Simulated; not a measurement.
# Au2Cr2S4, r2SCAN +U: a self-consistent calculation at fixed positions

Program: an electronic-structure code (development build), plane waves with its own PAW datasets. The cell is strained, with displaced atoms. It was generated, and needn't be a real material.

## Input

Lengths are in Å, energies in eV and positions fractional. Keys for the starting density, mixing and convergence are left out.

```yaml
crystal:
  lattice:
    - [5.195524, 3.015368, 0.046795]
    - [-1.776501, 3.092721, 0.017668]
    - [-1.724251, 1.102985, 7.272914]
  atoms:
    - { symbol: Au, position: [0.438821, 0.754283, 0.492601] }
    - { symbol: Au, position: [0.951532, 0.225645, 0.549383] }
    - { symbol: Cr, position: [0.183257, 0.474827, 0.016996] }
    - { symbol: Cr, position: [0.652567, 0.001544, 0.001421] }
    - { symbol: S, position: [0.466336, 0.589295, 0.812684] }
    - { symbol: S, position: [0.957082, 0.051617, 0.804191] }
    - { symbol: S, position: [0.351679, 0.911315, 0.157789] }
    - { symbol: S, position: [0.862664, 0.388426, 0.177791] }
kpoints:
  mp_grid: { grid: [3, 5, 3], shift: [0.0, 0.5, 0.5] }
magnetization:
  spin_polarized: true
scf:
  occupations: { method: fermi_dirac }
hamiltonian:
  pseudopotentials: { kind: paw }
  xc: r2scan
  hubbard: { projectors: atomic, sites: [{ species: Cr, l: d, u_eff: 2.3 }] }
basis:
  ecutwfc: 500
```

## Result

- Free energy: -36715.3863 eV per cell, -4589.4233 eV per atom (its zero depends on the PAW datasets)
- Energy extrapolated to zero smearing: -36715.3829 eV per cell
- Valence electrons: 90
- k-points at the start of the run: 23
- Spin: collinear
- Total spin moment of the cell: about 6.0 μB

Electrons near each atom are the smooth valence density's integral over a sphere (radii in Å: Au 1.40, Cr 1.40, S 1.32). The spheres may overlap, only waves up to 11 Å⁻¹ are summed, and the values aren't ionic charges. The spin moments are the program's own, from other spheres that don't overlap.

| Atom | Electrons | Spin moment, μB |
|---|---|---|
| Au 1 | 17.80 | -0.01 |
| Au 2 | 18.28 | -0.03 |
| Cr 3 | 13.52 | 2.76 |
| Cr 4 | 13.39 | 2.81 |
| S 5 | 5.52 | -0.10 |
| S 6 | 6.38 | -0.08 |
| S 7 | 5.68 | -0.10 |
| S 8 | 5.40 | -0.13 |

Long-wave Fourier components of the smooth valence density, as its integral over the cell times exp(-iG·r), in electrons:

| h k l | d, Å | Re | Im |
|---|---|---|---|
| 0 0 1 | 7.271 | 0.66 | 3.73 |
| 1 0 0 | 5.963 | -1.42 | -2.33 |
| 1 0 -1 | 4.912 | 0.86 | -4.51 |
| 1 0 1 | 4.359 | -4.77 | 4.18 |
| 0 0 2 | 3.635 | 36.5 | -10.3 |
| 0 1 1 | 3.472 | 1.63 | -0.31 |
| 0 1 0 | 3.456 | 3.08 | -1.21 |
| 1 0 -2 | 3.287 | -4.79 | 6.03 |
| 1 1 0 | 3.036 | 3.80 | -12.4 |
| 1 -1 -1 | 3.031 | 3.78 | -13.0 |
| 2 0 0 | 2.981 | 11.9 | 6.49 |
| 1 1 1 | 2.970 | -17.5 | 39.9 |
| 1 0 2 | 2.949 | -3.67 | -11.1 |
| 1 -1 0 | 2.946 | -15.0 | 40.1 |

This state isn't known to be the ground state.
